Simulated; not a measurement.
# PtCr, PBE: a self-consistent calculation at fixed positions

Program: an electronic-structure code (development build), plane waves with its own PAW datasets. The system is an isolated atom, molecule or cluster in a periodic box.

## Input

Lengths are in Å, energies in eV and positions fractional. Keys for the starting density, mixing and convergence are left out.

```yaml
crystal:
  lattice:
    - [6.26523, 0.0, 0.0]
    - [0.0, 9.072596, 0.0]
    - [0.0, 0.0, 11.111189]
  atoms:
    - { symbol: Pt, position: [0.062286, 0.8218, 0.632619] }
    - { symbol: Cr, position: [0.125872, 0.906716, 0.861607] }
kpoints:
  mp_grid: { grid: [1, 1, 1], shift: [0.0, 0.0, 0.0] }
magnetization:
  spin_polarized: false
scf:
  occupations: { method: fermi_dirac }
  lower_state_search: "off"
hamiltonian:
  pseudopotentials: { kind: paw }
  xc: pbe
basis:
  ecutwfc: 420
```

## Result

- Free energy: -15890.6794 eV per cell, -7945.3397 eV per atom (its zero depends on the PAW datasets)
- Energy extrapolated to zero smearing: -15890.3448 eV per cell
- Valence electrons: 32
- k-points at the start of the run: 1
- Spin: not polarised

Electrons near each atom are the smooth valence density's integral over a sphere (radii in Å: Pt 1.40, Cr 1.40). The spheres may overlap, only waves up to 11 Å⁻¹ are summed, and the values aren't ionic charges.

| Atom | Electrons |
|---|---|
| Pt 1 | 16.57 |
| Cr 2 | 12.63 |

Long-wave Fourier components of the smooth valence density, as its integral over the cell times exp(-iG·r), in electrons:

| h k l | d, Å | Re | Im |
|---|---|---|---|
| 0 0 1 | 11.111 | -3.23 | 23.3 |
| 0 1 0 | 9.073 | 18.3 | 22.6 |
| 0 1 1 | 7.027 | -14.6 | 8.07 |
| 0 1 -1 | 7.027 | 18.2 | -18.8 |
| 1 0 0 | 6.265 | 23.3 | -14.8 |
| 0 0 2 | 5.556 | -3.94 | -3.58 |
| 1 0 1 | 5.457 | 6.80 | 15.6 |
| 1 0 -1 | 5.457 | -14.9 | -18.5 |
| 1 1 0 | 5.155 | 22.7 | 7.62 |
| 1 -1 0 | 5.155 | 3.15 | -26.4 |
| 0 1 2 | 4.738 | 4.34 | 0.43 |
| 0 1 -2 | 4.738 | -9.18 | -5.66 |
| 1 1 1 | 4.677 | -5.49 | 8.85 |
| 1 1 -1 | 4.677 | 5.30 | -24.4 |

This state isn't known to be the ground state.
